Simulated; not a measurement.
# Ge2MgMo2, r2SCAN0: a self-consistent calculation at fixed positions

Program: an electronic-structure code (development build), plane waves with its own PAW datasets. The cell is a known structure type with other elements put in, at an estimated volume. It was generated, and needn't be a real material.

## Input

Lengths are in Å, energies in eV and positions fractional. Keys for the starting density, mixing and convergence are left out.

```yaml
crystal:
  lattice:
    - [0.0, 4.053264, 0.0]
    - [4.053264, 0.0, 0.0]
    - [2.026632, 2.026632, -4.728808]
  atoms:
    - { symbol: Ge, position: [0.375, 0.375, 0.25] }
    - { symbol: Ge, position: [0.625, 0.625, 0.75] }
    - { symbol: Mg, position: [0.0, 0.0, 0.0] }
    - { symbol: Mo, position: [0.75, 0.25, 0.5] }
    - { symbol: Mo, position: [0.25, 0.75, 0.5] }
kpoints:
  mp_grid: { grid: [3, 3, 2], shift: [0, 0, 0] }
magnetization:
  spin_polarized: false
scf:
  occupations: { method: fermi_dirac }
hamiltonian:
  pseudopotentials: { kind: paw }
  xc: r2scan0
basis:
  ecutwfc: 500
```

## Result

The hybrid ran on the mesh above. Its free energy and density were then corrected to a 5×5×4 mesh, by adding the change that an r2SCAN run showed between the two meshes.

- Free energy: -20460.1662 eV per cell, -4092.0332 eV per atom (its zero depends on the PAW datasets)
- Valence electrons: 66
- k-points at the start of the run: 8
- Spin: not polarised

Electrons near each atom are the smooth valence density's integral over a sphere (radii in Å: Ge 1.40, Mg 1.40, Mo 1.40). The spheres may overlap, only waves up to 11 Å⁻¹ are summed, and the values aren't ionic charges.

| Atom | Electrons |
|---|---|
| Ge 1 | 14.02 |
| Ge 2 | 14.02 |
| Mg 3 | 8.92 |
| Mo 4 | 13.11 |
| Mo 5 | 13.11 |

Long-wave Fourier components of the smooth valence density, as its integral over the cell times exp(-iG·r), in electrons:

| h k l | d, Å | Re | Im |
|---|---|---|---|
| 0 0 1 | 4.729 | -13.3 | 0.00 |
| 0 1 0 | 3.725 | -7.63 | 0.00 |
| 0 1 1 | 3.725 | -7.62 | 0.00 |
| 1 0 0 | 3.725 | -7.63 | 0.00 |
| 1 0 1 | 3.725 | -7.62 | 0.00 |
| 1 1 1 | 2.866 | 11.1 | 0.00 |
| 1 -1 0 | 2.866 | 11.0 | 0.00 |
| 0 1 2 | 2.489 | 18.7 | 0.00 |
| 0 1 -1 | 2.489 | 18.7 | 0.00 |
| 1 0 2 | 2.489 | 18.7 | 0.00 |
| 1 0 -1 | 2.489 | 18.7 | 0.00 |
| 1 1 0 | 2.451 | 18.4 | 0.00 |
| 1 1 2 | 2.451 | 18.4 | 0.00 |
| 1 -1 1 | 2.451 | 18.4 | 0.00 |

This state isn't known to be the ground state.
